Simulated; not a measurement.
# H2O4In2, PBE0: a self-consistent calculation at fixed positions

Program: an electronic-structure code (development build), plane waves with its own PAW datasets. The cell is strained, with displaced atoms. It was generated, and needn't be a real material.

## Input

Lengths are in Å, energies in eV and positions fractional. Keys for the starting density, mixing and convergence are left out.

```yaml
crystal:
  lattice:
    - [5.284084, -0.019347, -0.04175]
    - [-0.016772, 4.679761, 0.048107]
    - [-0.025955, 0.034498, 3.229868]
  atoms:
    - { symbol: H, position: [0.532003, 0.215162, 0.989182] }
    - { symbol: H, position: [0.021172, 0.78507, 0.507628] }
    - { symbol: O, position: [0.639233, 0.029301, 0.001902] }
    - { symbol: O, position: [0.135117, 0.993391, 0.494826] }
    - { symbol: O, position: [0.356196, 0.481078, 0.008294] }
    - { symbol: O, position: [0.855893, 0.510964, 0.504423] }
    - { symbol: In, position: [0.983783, 0.267704, 0.023098] }
    - { symbol: In, position: [0.518905, 0.720627, 0.469735] }
kpoints:
  mp_grid: { grid: [2, 3, 4], shift: [0, 0, 0] }
magnetization:
  spin_polarized: false
scf:
  occupations: { method: fermi_dirac }
hamiltonian:
  pseudopotentials: { kind: paw }
  xc: pbe0
basis:
  ecutwfc: 420
```

## Result

The hybrid ran on the mesh above. Its free energy and density were then corrected to a 4×4×6 mesh, by adding the change that a PBE run showed between the two meshes.

- Free energy: -13503.7453 eV per cell, -1687.9682 eV per atom (its zero depends on the PAW datasets)
- Valence electrons: 52
- k-points at the start of the run: 14
- Spin: not polarised

Electrons near each atom are the smooth valence density's integral over a sphere (radii in Å: H 0.66, O 0.95, In 1.40). The spheres may overlap, only waves up to 11 Å⁻¹ are summed, and the values aren't ionic charges.

| Atom | Electrons |
|---|---|
| H 1 | 0.91 |
| H 2 | 0.74 |
| O 3 | 5.88 |
| O 4 | 5.78 |
| O 5 | 5.74 |
| O 6 | 5.80 |
| In 7 | 11.70 |
| In 8 | 11.62 |

Long-wave Fourier components of the smooth valence density, as the integral over the cell of the density times exp(-iG·r), in electrons:

| h k l | d, Å | Re | Im |
|---|---|---|---|
| 1 0 0 | 5.284 | 0.13 | 2.38 |
| 0 1 0 | 4.679 | -2.70 | -1.17 |
| 1 -1 0 | 3.515 | 0.55 | 13.9 |
| 1 1 0 | 3.491 | 0.99 | -14.4 |
| 0 0 1 | 3.229 | 0.07 | -2.92 |
| 1 0 -1 | 2.775 | 2.01 | -0.71 |
| 1 0 1 | 2.736 | 1.82 | 0.19 |
| 0 1 1 | 2.684 | 0.71 | -15.6 |
| 2 0 0 | 2.642 | 10.7 | -0.59 |
| 0 1 -1 | 2.632 | 0.21 | -15.9 |
| 1 -1 -1 | 2.410 | -5.96 | 11.9 |
| 1 1 1 | 2.377 | -2.37 | 11.6 |
| 1 1 -1 | 2.364 | 1.32 | 12.2 |
| 1 -1 1 | 2.348 | -1.59 | 10.8 |

This state isn't known to be the ground state.
